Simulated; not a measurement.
# FeF2, a composed functional: a self-consistent calculation at fixed positions

Program: an electronic-structure code (development build), plane waves with its own PAW datasets. The cell is a known structure type with other elements put in, at an estimated volume. It was generated, and needn't be a real material.

## Input

Lengths are in Å, energies in eV and positions fractional. Keys for the starting density, mixing and convergence are left out.

```yaml
crystal:
  lattice:
    - [0.0, 2.408488, 2.408488]
    - [2.408488, 0.0, 2.408488]
    - [2.408488, 2.408488, 0.0]
  atoms:
    - { symbol: Fe, position: [0.0, 0.0, 0.0], spin: 4.0 }
    - { symbol: F, position: [0.25, 0.25, 0.25] }
    - { symbol: F, position: [0.75, 0.75, 0.75] }
kpoints:
  mp_grid: { grid: [6, 6, 6], shift: [0, 0, 0] }
magnetization:
  spin_polarized: true
scf:
  occupations: { method: gaussian, width: 0.1058 }
hamiltonian:
  pseudopotentials: { kind: paw }
  xc:
    exchange: pbe
    correlation: pbe
    exx: { coeff: 0.356, omega: 0.172 }
basis:
  ecutwfc: 420
```

## Result

- Free energy: -6096.8507 eV per cell, -2032.2836 eV per atom (its zero depends on the PAW datasets)
- Energy extrapolated to zero smearing: -6096.8507 eV per cell
- Valence electrons: 30
- k-points at the start of the run: 16
- Spin: collinear
- Total spin moment of the cell: about 4.0 μB

Electrons near each atom are the smooth valence density's integral over a sphere (radii in Å: Fe 1.40, F 0.96). The spheres may overlap, only waves up to 11 Å⁻¹ are summed, and the values aren't ionic charges. The spin moments are the program's own, from other spheres that don't overlap.

| Atom | Electrons | Spin moment, μB |
|---|---|---|
| Fe 1 | 15.54 | 3.55 |
| F 2 | 6.86 | 0.09 |
| F 3 | 6.86 | 0.09 |

Long-wave Fourier components of the smooth valence density, as the integral over the cell of the density times exp(-iG·r), in electrons:

| h k l | d, Å | Re | Im |
|---|---|---|---|
| 0 0 1 | 2.781 | 10.9 | 0.00 |
| 0 1 0 | 2.781 | 10.9 | 0.00 |
| 1 0 0 | 2.781 | 10.9 | 0.00 |
| 1 1 1 | 2.781 | 10.9 | 0.00 |
| 0 1 1 | 2.409 | 0.23 | 0.00 |
| 1 0 1 | 2.409 | 0.45 | 0.00 |
| 1 1 0 | 2.409 | 0.23 | 0.00 |
| 0 1 -1 | 1.703 | 13.9 | 0.00 |
| 1 0 -1 | 1.703 | 13.6 | 0.00 |
| 1 1 2 | 1.703 | 13.9 | 0.00 |
| 1 2 1 | 1.703 | 13.6 | 0.00 |
| 1 -1 0 | 1.703 | 13.9 | 0.00 |
| 2 1 1 | 1.703 | 13.9 | 0.00 |
| 0 1 2 | 1.452 | 5.72 | 0.00 |

This state isn't known to be the ground state. A hybrid can settle in a wrong state on a partly filled d or f shell, so these values are doubtful.
